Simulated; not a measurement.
# Co2Sb2, PBE +U: a self-consistent calculation at fixed positions

Program: an electronic-structure code (development build), plane waves with its own PAW datasets. The cell is a known structure type with other elements put in, at an estimated volume. It was generated, and needn't be a real material.

## Input

Lengths are in Å, energies in eV and positions fractional. Keys for the starting density, mixing and convergence are left out.

```yaml
crystal:
  lattice:
    - [5.51778697, 2.75889348, 2.75889348]
    - [2.75889348, 5.51778697, 2.75889348]
    - [2.75889348, 2.75889348, 5.51778697]
  atoms:
    - { symbol: Co, position: [0.0, 0.0, 0.0], spin: 4.0 }
    - { symbol: Co, position: [0.5, 0.5, 0.5], spin: 4.0 }
    - { symbol: Sb, position: [0.25, 0.25, 0.25] }
    - { symbol: Sb, position: [0.75, 0.75, 0.75] }
kpoints:
  mp_grid: { grid: [5, 5, 5], shift: [0.0, 0.0, 0.0] }
magnetization:
  spin_polarized: true
scf:
  occupations: { method: fermi_dirac, width: 0.0855 }
hamiltonian:
  pseudopotentials: { kind: paw }
  xc: pbe
  hubbard:
    projectors: all-electron-ortho-atomic
    sites: [{ species: Co, l: d, u_eff: 1.52 }]
basis:
  ecutwfc: 420
```

## Result

- Free energy: -23217.8471 eV per cell, -5804.4618 eV per atom (its zero depends on the PAW datasets)
- Energy extrapolated to zero smearing: -23217.8146 eV per cell
- Valence electrons: 64
- k-points at the start of the run: 63 (the crystal's symmetry wasn't imposed)
- Spin: collinear
- Total spin moment of the cell: about 3.1 μB

Electrons near each atom are the smooth valence density's integral over a sphere (radii in Å: Co 1.39, Sb 1.40). The spheres may overlap, only waves up to 11 Å⁻¹ are summed, and the values aren't ionic charges. The spin moments are the program's own, from other spheres that don't overlap.

| Atom | Electrons | Spin moment, μB |
|---|---|---|
| Co 1 | 16.33 | 1.67 |
| Co 2 | 16.33 | 1.67 |
| Sb 3 | 13.06 | -0.07 |
| Sb 4 | 13.06 | -0.07 |

Long-wave Fourier components of the smooth valence density, as the integral over the cell of the density times exp(-iG·r), in electrons:

| h k l | d, Å | Re | Im |
|---|---|---|---|
| 1 0 1 | 3.186 | 7.31 | 0.00 |
| 1 1 0 | 3.186 | 7.31 | 0.00 |
| 0 1 1 | 3.186 | 7.31 | 0.00 |
| 2 2 2 | 3.186 | 7.33 | 0.00 |
| 2 1 1 | 2.759 | 40.2 | 0.00 |
| 1 1 2 | 2.759 | 40.5 | 0.00 |
| 1 2 1 | 2.759 | 40.5 | 0.00 |
| 0 1 -1 | 1.951 | 30.1 | 0.00 |
| 1 -1 0 | 1.951 | 30.1 | 0.00 |
| 1 0 -1 | 1.951 | 30.1 | 0.00 |
| 3 2 3 | 1.951 | 30.1 | 0.00 |
| 2 3 3 | 1.951 | 30.1 | 0.00 |
| 3 3 2 | 1.951 | 30.1 | 0.00 |
| 0 0 2 | 1.664 | 6.98 | 0.00 |

This state isn't known to be the ground state.
